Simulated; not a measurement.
# SeEu2, PBE: a self-consistent calculation at fixed positions

Program: an electronic-structure code (development build), plane waves with its own PAW datasets. The cell is a known structure type with other elements put in, then strained and with its atoms displaced. It was generated, and needn't be a real material.

## Input

Lengths are in Å, energies in eV and positions fractional. Keys for the starting density, mixing and convergence are left out.

```yaml
crystal:
  lattice:
    - [0.008929, 3.72193, 3.811508]
    - [3.827756, -0.05188, 3.872317]
    - [3.842123, 3.797105, -0.066246]
  atoms:
    - { symbol: Se, position: [0.972201, 0.019419, 0.02516] }
    - { symbol: Eu, position: [0.26186, 0.229686, 0.25416] }
    - { symbol: Eu, position: [0.753172, 0.71929, 0.752441] }
kpoints:
  mp_grid: { grid: [4, 4, 4], shift: [0.5, 0.5, 0.5] }
magnetization:
  spin_polarized: false
scf:
  occupations: { method: fermi_dirac }
  lower_state_search: "off"
hamiltonian:
  pseudopotentials: { kind: paw }
  xc: pbe
basis:
  ecutwfc: 420
```

## Result

- Free energy: -22990.8459 eV per cell, -7663.6153 eV per atom (its zero depends on the PAW datasets)
- Energy extrapolated to zero smearing: -22989.9288 eV per cell
- Valence electrons: 50
- k-points at the start of the run: 32
- Spin: not polarised

Electrons near each atom are the smooth valence density's integral over a sphere (radii in Å: Se 1.40, Eu 1.40). The spheres may overlap, only waves up to 11 Å⁻¹ are summed, and the values aren't ionic charges.

| Atom | Electrons |
|---|---|
| Se 1 | 14.96 |
| Eu 2 | 14.72 |
| Eu 3 | 14.71 |

Long-wave Fourier components of the smooth valence density, as its integral over the cell times exp(-iG·r), in electrons:

| h k l | d, Å | Re | Im |
|---|---|---|---|
| 0 0 1 | 4.482 | 12.9 | -2.09 |
| 0 1 0 | 4.460 | 12.3 | -1.76 |
| 1 1 1 | 4.380 | 14.6 | -1.24 |
| 1 0 0 | 4.366 | 12.2 | 2.32 |
| 1 1 0 | 3.873 | -10.5 | -1.96 |
| 0 1 1 | 3.830 | -10.8 | -6.75 |
| 1 0 1 | 3.784 | -10.3 | 1.78 |
| 0 1 -1 | 2.753 | 27.9 | 3.59 |
| 1 0 -1 | 2.725 | 27.4 | 2.86 |
| 1 2 1 | 2.722 | 27.0 | 2.11 |
| 1 1 2 | 2.700 | 27.3 | -1.38 |
| 1 -1 0 | 2.684 | 26.7 | -0.65 |
| 2 1 1 | 2.663 | 27.2 | 1.48 |
| 1 1 -1 | 2.352 | 7.97 | 1.75 |

This state isn't known to be the ground state.
